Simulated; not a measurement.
# CaI2, r2SCAN: a self-consistent calculation at fixed positions

Program: an electronic-structure code (development build), plane waves with its own PAW datasets. The cell matches entry 1010836 of the Crystallography Open Database, at 0.980 times its volume per atom.

## Input

Lengths are in Å, energies in eV and positions fractional. Keys for the starting density, mixing and convergence are left out.

```yaml
crystal:
  lattice:
    - [2.225191, 3.854141, 0.0]
    - [-2.225191, 3.854141, 0.0]
    - [0.0, 0.0, 6.913988]
  atoms:
    - { symbol: Ca, position: [0.0, 0.0, 0.0] }
    - { symbol: I, position: [0.33333, 0.33334, 0.25] }
    - { symbol: I, position: [0.66667, 0.66666, 0.75] }
kpoints:
  mp_grid: { grid: [5, 5, 3], shift: [0.0, 0.0, 0.5] }
magnetization:
  spin_polarized: false
scf:
  occupations: { method: cold, width: 0.0134 }
  lower_state_search: "off"
hamiltonian:
  pseudopotentials: { kind: paw }
  xc: r2scan
basis:
  ecutwfc: 500
```

## Result

- Free energy: -16883.2850 eV per cell, -5627.7617 eV per atom (its zero depends on the PAW datasets)
- Energy extrapolated to zero smearing: -16883.2850 eV per cell
- Valence electrons: 44
- k-points at the start of the run: 12
- Spin: not polarised

Electrons near each atom are the smooth valence density's integral over a sphere (radii in Å: Ca 1.40, I 1.40). The spheres may overlap, only waves up to 11 Å⁻¹ are summed, and the values aren't ionic charges.

| Atom | Electrons |
|---|---|
| Ca 1 | 8.38 |
| I 2 | 15.16 |
| I 3 | 15.16 |

Long-wave Fourier components of the smooth valence density, as its integral over the cell times exp(-iG·r), in electrons:

| h k l | d, Å | Re | Im |
|---|---|---|---|
| 0 0 1 | 6.914 | 8.52 | 0.00 |
| 1 0 0 | 3.854 | -5.57 | 0.00 |
| 1 1 0 | 3.854 | -5.57 | 0.00 |
| 0 1 0 | 3.854 | -5.57 | 0.00 |
| 0 0 2 | 3.457 | -16.4 | 0.00 |
| 1 0 1 | 3.366 | -13.2 | 0.00 |
| 1 0 -1 | 3.366 | 25.3 | 0.00 |
| 1 1 1 | 3.366 | 25.3 | 0.00 |
| 1 1 -1 | 3.366 | -13.2 | 0.00 |
| 0 1 1 | 3.366 | -13.2 | 0.00 |
| 0 1 -1 | 3.366 | 25.3 | 0.00 |
| 0 1 2 | 2.574 | 13.5 | 0.00 |
| 0 1 -2 | 2.574 | 13.7 | 0.00 |
| 1 0 2 | 2.574 | 13.5 | 0.00 |

This state isn't known to be the ground state.
